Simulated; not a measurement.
# Pt2Nb, r2SCAN: a self-consistent calculation at fixed positions

Program: an electronic-structure code (development build), plane waves with its own PAW datasets. The cell is strained, with displaced atoms. It was generated, and needn't be a real material.

## Input

Lengths are in Å, energies in eV and positions fractional. Keys for the starting density, mixing and convergence are left out.

```yaml
crystal:
  lattice:
    - [0.001096, 0.032074, 3.73661]
    - [2.908794, 0.001629, 0.000777]
    - [1.456308, 4.231196, -1.833582]
  atoms:
    - { symbol: Pt, position: [0.343866, 0.687143, 0.666286] }
    - { symbol: Pt, position: [0.680766, 0.447156, 0.321904] }
    - { symbol: Nb, position: [0.093873, 0.005667, 0.059734] }
kpoints:
  mp_grid: { grid: [5, 6, 4], shift: [0.0, 0.0, 0.5] }
magnetization:
  spin_polarized: false
scf:
  occupations: { method: fermi_dirac }
  lower_state_search: "off"
hamiltonian:
  pseudopotentials: { kind: paw }
  xc: r2scan
basis:
  ecutwfc: 500
```

## Result

- Free energy: -29638.5659 eV per cell, -9879.5220 eV per atom (its zero depends on the PAW datasets)
- Energy extrapolated to zero smearing: -29638.5361 eV per cell
- Valence electrons: 49
- k-points at the start of the run: 60
- Spin: not polarised

Electrons near each atom are the smooth valence density's integral over a sphere (radii in Å: Pt 1.40, Nb 1.40). The spheres may overlap, only waves up to 11 Å⁻¹ are summed, and the values aren't ionic charges.

| Atom | Electrons |
|---|---|
| Pt 1 | 17.26 |
| Pt 2 | 17.46 |
| Nb 3 | 11.68 |

Long-wave Fourier components of the smooth valence density, as the integral over the cell of the density times exp(-iG·r), in electrons:

| h k l | d, Å | Re | Im |
|---|---|---|---|
| 0 0 1 | 4.246 | -4.47 | -3.85 |
| 1 0 0 | 3.441 | -5.48 | -3.45 |
| 1 0 -1 | 3.399 | -5.44 | -0.15 |
| 0 1 1 | 2.753 | 0.72 | -0.48 |
| 0 1 0 | 2.751 | -7.22 | 5.81 |
| 1 1 0 | 2.296 | 17.1 | -9.99 |
| 1 -1 -1 | 2.295 | 19.3 | 3.84 |
| 1 0 1 | 2.275 | 18.2 | -4.39 |
| 1 0 -2 | 2.238 | 19.5 | -1.59 |
| 0 0 2 | 2.123 | -4.98 | -3.49 |
| 0 1 2 | 2.030 | 14.7 | -6.99 |
| 1 1 1 | 2.029 | -6.32 | 0.92 |
| 0 1 -1 | 2.027 | 14.5 | -4.23 |
| 1 -1 0 | 2.027 | 0.27 | -3.06 |

This state isn't known to be the ground state.
